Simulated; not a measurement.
# HgPb, PBE: a self-consistent calculation at fixed positions

Program: an electronic-structure code (development build), plane waves with its own PAW datasets. The cell is a known structure type with other elements put in, then strained and with its atoms displaced. It was generated, and needn't be a real material.

## Input

Lengths are in Å, energies in eV and positions fractional. Keys for the starting density, mixing and convergence are left out.

```yaml
crystal:
  lattice:
    - [1.82677, 3.106549, 0.047335]
    - [-2.007697, 3.211007, 0.118083]
    - [-0.025871, -1.989516, 4.543477]
  atoms:
    - { symbol: Hg, position: [0.036944, 0.949356, 0.970054] }
    - { symbol: Pb, position: [0.552109, 0.490253, 0.484918] }
kpoints:
  mp_grid: { grid: [6, 5, 4], shift: [0.0, 0.5, 0.0] }
magnetization:
  spin_polarized: false
scf:
  occupations: { method: fermi_dirac }
  lower_state_search: "off"
hamiltonian:
  pseudopotentials: { kind: paw }
  xc: pbe
basis:
  ecutwfc: 420
```

## Result

- Free energy: -25719.7411 eV per cell, -12859.8706 eV per atom (its zero depends on the PAW datasets)
- Energy extrapolated to zero smearing: -25719.7251 eV per cell
- Valence electrons: 34
- k-points at the start of the run: 62
- Spin: not polarised

Electrons near each atom are the smooth valence density's integral over a sphere (radii in Å: Hg 1.40, Pb 1.40). The spheres may overlap, only waves up to 11 Å⁻¹ are summed, and the values aren't ionic charges.

| Atom | Electrons |
|---|---|
| Hg 1 | 18.57 |
| Pb 2 | 11.97 |

Long-wave Fourier components of the smooth valence density, as its integral over the cell times exp(-iG·r), in electrons:

| h k l | d, Å | Re | Im |
|---|---|---|---|
| 0 0 1 | 4.592 | 5.55 | 2.03 |
| 0 1 0 | 3.303 | 4.61 | 3.71 |
| 1 0 0 | 3.111 | 5.20 | -0.47 |
| 1 1 -1 | 3.040 | 5.51 | 1.38 |
| 0 1 -1 | 2.950 | 19.5 | 1.36 |
| 1 1 0 | 2.922 | 19.2 | -0.85 |
| 1 0 -1 | 2.903 | 17.7 | -7.91 |
| 0 1 1 | 2.475 | 14.9 | 5.94 |
| 1 0 1 | 2.338 | 15.0 | -1.68 |
| 0 0 2 | 2.296 | 14.0 | 4.47 |
| 1 1 -2 | 2.269 | 13.6 | -4.96 |
| 1 1 1 | 2.128 | 3.50 | 3.11 |
| 1 0 -2 | 2.091 | 2.79 | -2.47 |
| 0 1 -2 | 2.072 | 3.66 | 0.09 |

This state isn't known to be the ground state.
